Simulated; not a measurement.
# NbNi3, a composed functional: a self-consistent calculation at fixed positions

Program: an electronic-structure code (development build), plane waves with its own PAW datasets. The cell is a known structure type with other elements put in, at an estimated volume. It was generated, and needn't be a real material.

## Input

Lengths are in Å, energies in eV and positions fractional. Keys for the starting density, mixing and convergence are left out.

```yaml
crystal:
  lattice:
    - [0.0, 3.596967, 0.0]
    - [3.596967, 0.0, 0.0]
    - [1.798483, 1.798483, -3.653761]
  atoms:
    - { symbol: Nb, position: [0.0, 0.0, 0.0], spin: 1.0 }
    - { symbol: Ni, position: [0.75, 0.25, 0.5], spin: 2.0 }
    - { symbol: Ni, position: [0.25, 0.75, 0.5], spin: -2.0 }
    - { symbol: Ni, position: [0.5, 0.5, 0.0], spin: 2.0 }
kpoints:
  mp_grid: { grid: [6, 6, 5], shift: [0, 0, 0] }
magnetization:
  spin_polarized: true
scf:
  occupations: { method: fermi_dirac }
hamiltonian:
  pseudopotentials: { kind: paw }
  xc:
    exchange: pbe
    correlation: pbe
    exx: { coeff: 0.351, omega: 0.291 }
basis:
  ecutwfc: 420
```

## Result

- Free energy: -22066.6826 eV per cell, -5516.6706 eV per atom (its zero depends on the PAW datasets)
- Energy extrapolated to zero smearing: -22066.6612 eV per cell
- Valence electrons: 67
- k-points at the start of the run: 55
- Spin: collinear
- Total spin moment of the cell: about 0.1 μB

Electrons near each atom are the smooth valence density's integral over a sphere (radii in Å: Nb 1.40, Ni 1.38). The spheres may overlap, only waves up to 11 Å⁻¹ are summed, and the values aren't ionic charges. The spin moments are the program's own, from other spheres that don't overlap.

| Atom | Electrons | Spin moment, μB |
|---|---|---|
| Nb 1 | 11.56 | 0.23 |
| Ni 2 | 18.17 | -0.23 |
| Ni 3 | 18.10 | -0.63 |
| Ni 4 | 18.19 | 0.47 |

Long-wave Fourier components of the smooth valence density, as the integral over the cell of the density times exp(-iG·r), in electrons:

| h k l | d, Å | Re | Im |
|---|---|---|---|
| 0 0 1 | 3.654 | -6.69 | 0.00 |
| 0 1 0 | 3.227 | -6.93 | -0.04 |
| 1 0 0 | 3.227 | -6.93 | 0.04 |
| 0 1 1 | 3.227 | -6.93 | 0.04 |
| 1 0 1 | 3.227 | -6.93 | -0.04 |
| 1 -1 0 | 2.543 | -7.09 | 0.00 |
| 1 1 1 | 2.543 | -7.09 | 0.00 |
| 1 1 0 | 2.087 | 36.5 | 0.00 |
| 1 1 2 | 2.087 | 36.5 | 0.00 |
| 1 -1 1 | 2.087 | 36.5 | 0.00 |
| 1 -1 -1 | 2.087 | 36.5 | 0.00 |
| 0 1 2 | 2.017 | -6.84 | -0.04 |
| 0 1 -1 | 2.017 | -6.84 | 0.04 |
| 1 0 2 | 2.017 | -6.84 | 0.04 |

This state isn't known to be the ground state.
